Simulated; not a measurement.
# Au2Ir4, PBEsol with spin-orbit coupling: a self-consistent calculation at fixed positions

Program: an electronic-structure code (development build), plane waves with its own PAW datasets. The cell is a known structure type with other elements put in, then strained and with its atoms displaced. It was generated, and needn't be a real material.

## Input

Lengths are in Å, energies in eV and positions fractional. Keys for the starting density, mixing and convergence are left out.

```yaml
crystal:
  lattice:
    - [0.056807, -0.069972, 4.860332]
    - [3.264437, -3.349289, 2.515309]
    - [3.238187, 3.379845, -2.439008]
  atoms:
    - { symbol: Au, position: [0.220394, 0.987685, 0.990808] }
    - { symbol: Au, position: [0.781408, 0.986802, 0.987733] }
    - { symbol: Ir, position: [0.65284, 0.525485, 0.855044], spin: 1, spin_axis: [0.61352, 0.64036, -0.4621] }
    - { symbol: Ir, position: [0.12853, 0.160478, 0.525966], spin: 1, spin_axis: [0.61352, 0.64036, -0.4621] }
    - { symbol: Ir, position: [0.349197, 0.505787, 0.199776], spin: 1, spin_axis: [0.61352, 0.64036, -0.4621] }
    - { symbol: Ir, position: [0.823164, 0.787334, 0.513323], spin: 1, spin_axis: [0.61352, 0.64036, -0.4621] }
kpoints:
  mp_grid: { grid: [5, 4, 4], shift: [0.5, 0.0, 0.0] }
magnetization:
  noncollinear: true
  spin_orbit: true
scf:
  occupations: { method: gaussian, width: 0.0337 }
hamiltonian:
  pseudopotentials: { kind: paw_fr }
  xc: pbesol
basis:
  ecutwfc: 420
```

## Result

- Free energy: -73399.1251 eV per cell, -12233.1875 eV per atom (its zero depends on the PAW datasets)
- Energy extrapolated to zero smearing: -73399.1217 eV per cell
- Valence electrons: 106
- k-points at the start of the run: 80
- Spin: spinor wavefunctions, with every site's spin moment under 0.01 μB

Electrons near each atom are the smooth valence density's integral over a sphere (radii in Å: Au 1.40, Ir 1.40). The spheres may overlap, only waves up to 11 Å⁻¹ are summed, and the values aren't ionic charges.

| Atom | Electrons |
|---|---|
| Au 1 | 18.67 |
| Au 2 | 18.66 |
| Ir 3 | 15.70 |
| Ir 4 | 15.62 |
| Ir 5 | 15.61 |
| Ir 6 | 15.66 |

Long-wave Fourier components of the smooth valence density, as its integral over the cell times exp(-iG·r), in electrons:

| h k l | d, Å | Re | Im |
|---|---|---|---|
| 0 0 1 | 4.674 | 16.3 | 3.22 |
| 0 1 0 | 4.628 | 14.1 | 6.74 |
| 1 1 -1 | 3.979 | 4.33 | 4.43 |
| 1 1 0 | 3.936 | 5.75 | -4.99 |
| 1 0 0 | 3.872 | 5.06 | 2.17 |
| 1 0 -1 | 3.848 | 2.18 | -2.61 |
| 0 1 -1 | 3.328 | 7.51 | -2.94 |
| 0 1 1 | 3.251 | 6.39 | 6.34 |
| 1 2 -1 | 2.564 | 26.5 | 9.37 |
| 1 1 -2 | 2.554 | -18.3 | -8.23 |
| 1 2 0 | 2.534 | -18.2 | -5.29 |
| 1 0 1 | 2.520 | -21.0 | 2.84 |
| 1 1 1 | 2.520 | 27.9 | -2.22 |
| 1 0 -2 | 2.501 | 28.5 | 8.74 |

This state isn't known to be the ground state.
